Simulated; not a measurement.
# LaCuGa3, HSE06: a self-consistent calculation at fixed positions

Program: an electronic-structure code (development build), plane waves with its own PAW datasets. The cell is strained, with displaced atoms. It was generated, and needn't be a real material.

## Input

Lengths are in Å, energies in eV and positions fractional. Keys for the starting density, mixing and convergence are left out.

```yaml
crystal:
  lattice:
    - [0.047568, 4.336993, 0.005374]
    - [4.31686, 0.047568, -0.043002]
    - [2.234656, 2.185726, -5.294082]
  atoms:
    - { symbol: La, position: [0.139276, 0.160012, 0.713154] }
    - { symbol: Cu, position: [0.526653, 0.519302, 0.951547] }
    - { symbol: Ga, position: [0.904855, 0.362952, 0.238288] }
    - { symbol: Ga, position: [0.401332, 0.901023, 0.213515] }
    - { symbol: Ga, position: [0.723214, 0.745915, 0.499506] }
kpoints:
  mp_grid: { grid: [3, 3, 2], shift: [0, 0, 0] }
magnetization:
  spin_polarized: false
scf:
  occupations: { method: methfessel_paxton, width: 0.0505 }
hamiltonian:
  pseudopotentials: { kind: paw }
  xc: hse06
basis:
  ecutwfc: 420
```

## Result

The hybrid ran on the mesh above. Its free energy and density were then corrected to a 5×5×4 mesh, by adding the change that a PBE run showed between the two meshes.

- Free energy: -24231.8911 eV per cell, -4846.3782 eV per atom (its zero depends on the PAW datasets)
- Valence electrons: 69
- k-points at the start of the run: 10
- Spin: not polarised

Electrons near each atom are the smooth valence density's integral over a sphere (radii in Å: La 1.40, Cu 1.40, Ga 1.40). The spheres may overlap, only waves up to 11 Å⁻¹ are summed, and the values aren't ionic charges.

| Atom | Electrons |
|---|---|
| La 1 | 8.13 |
| Cu 2 | 18.68 |
| Ga 3 | 12.07 |
| Ga 4 | 12.06 |
| Ga 5 | 12.27 |

Long-wave Fourier components of the smooth valence density, as its integral over the cell times exp(-iG·r), in electrons:

| h k l | d, Å | Re | Im |
|---|---|---|---|
| 0 0 1 | 5.274 | 6.86 | -9.77 |
| 0 1 1 | 4.022 | -12.1 | -9.85 |
| 1 0 0 | 4.015 | -13.9 | 8.27 |
| 1 0 1 | 4.007 | -12.2 | -9.04 |
| 0 1 0 | 3.966 | -11.6 | 5.57 |
| 1 1 1 | 3.093 | 9.50 | 3.02 |
| 1 -1 0 | 3.026 | 9.62 | 3.55 |
| 0 1 2 | 2.753 | -15.0 | 3.48 |
| 1 0 -1 | 2.735 | -15.0 | -4.14 |
| 1 0 2 | 2.727 | -19.3 | 5.55 |
| 0 1 -1 | 2.700 | -12.7 | -2.00 |
| 1 1 2 | 2.683 | 2.87 | 22.7 |
| 1 1 0 | 2.654 | 0.23 | -24.9 |
| 1 -1 -1 | 2.643 | -0.55 | -25.1 |

This state isn't known to be the ground state.
